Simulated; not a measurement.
# Lu7Te2Pd2, a composed functional: a self-consistent calculation at fixed positions

Program: an electronic-structure code (development build), plane waves with its own PAW datasets. The cell is strained, with displaced atoms. It was generated, and needn't be a real material.

## Input

Lengths are in Å, energies in eV and positions fractional. Keys for the starting density, mixing and convergence are left out.

```yaml
crystal:
  lattice:
    - [-1.959347, 7.555617, 4.637004]
    - [3.878631, -0.035104, 0.039968]
    - [1.82206, 7.565129, -4.708734]
  atoms:
    - { symbol: Lu, position: [0.001284, 0.006635, 0.004272] }
    - { symbol: Te, position: [0.285592, 0.819018, 0.746034] }
    - { symbol: Lu, position: [0.884028, 0.209696, 0.39061] }
    - { symbol: Lu, position: [0.631636, 0.233265, 0.071696] }
    - { symbol: Pd, position: [0.704623, 0.935762, 0.831387] }
    - { symbol: Pd, position: [0.163699, 0.856602, 0.307306] }
    - { symbol: Lu, position: [0.300846, 0.575602, 0.046133] }
    - { symbol: Lu, position: [0.945384, 0.666722, 0.686075] }
    - { symbol: Lu, position: [0.282745, 0.373318, 0.496461] }
    - { symbol: Lu, position: [0.552033, 0.4522, 0.699814] }
    - { symbol: Te, position: [0.656931, 0.562083, 0.370562] }
kpoints:
  mp_grid: { grid: [3, 5, 3], shift: [0.0, 0.5, 0.0] }
magnetization:
  spin_polarized: false
scf:
  occupations: { method: methfessel_paxton, width: 0.0913 }
  lower_state_search: "off"
hamiltonian:
  pseudopotentials: { kind: paw }
  xc:
    exchange: { pbe: { weight: 1.0, kappa: 1.093, mu: 0.2461 } }
    correlation: pbe
basis:
  ecutwfc: 420
```

## Result

- Free energy: -131453.4926 eV per cell, -11950.3175 eV per atom (its zero depends on the PAW datasets)
- Energy extrapolated to zero smearing: -131453.4929 eV per cell
- Valence electrons: 243
- k-points at the start of the run: 23
- Spin: not polarised

Electrons near each atom are the smooth valence density's integral over a sphere (radii in Å: Lu 1.40, Te 1.40, Pd 1.40). The spheres may overlap, only waves up to 11 Å⁻¹ are summed, and the values aren't ionic charges.

| Atom | Electrons |
|---|---|
| Lu 1 | 22.77 |
| Te 2 | 14.41 |
| Lu 3 | 22.91 |
| Lu 4 | 22.84 |
| Pd 5 | 17.50 |
| Pd 6 | 17.29 |
| Lu 7 | 22.93 |
| Lu 8 | 22.95 |
| Lu 9 | 22.88 |
| Lu 10 | 23.06 |
| Te 11 | 14.40 |

Long-wave Fourier components of the smooth valence density, as its integral over the cell times exp(-iG·r), in electrons:

| h k l | d, Å | Re | Im |
|---|---|---|---|
| 0 0 1 | 8.006 | 0.90 | 13.9 |
| 1 0 0 | 7.940 | 5.44 | 2.57 |
| 1 0 1 | 7.559 | -16.5 | -8.58 |
| 1 0 -1 | 4.692 | 0.82 | 15.9 |
| 1 0 2 | 4.457 | -10.0 | -0.65 |
| 2 0 1 | 4.423 | -2.24 | -1.68 |
| 0 0 2 | 4.003 | 12.5 | -0.80 |
| 2 0 0 | 3.970 | -15.8 | -5.71 |
| 2 0 2 | 3.780 | -15.0 | -9.17 |
| 1 -1 0 | 3.772 | 15.5 | -2.47 |
| 0 1 1 | 3.740 | 4.35 | -0.88 |
| 0 1 0 | 3.610 | -17.0 | -2.40 |
| 1 -1 -1 | 3.558 | -27.3 | -1.23 |
| 1 -1 1 | 3.284 | 0.27 | 22.2 |

This state isn't known to be the ground state.
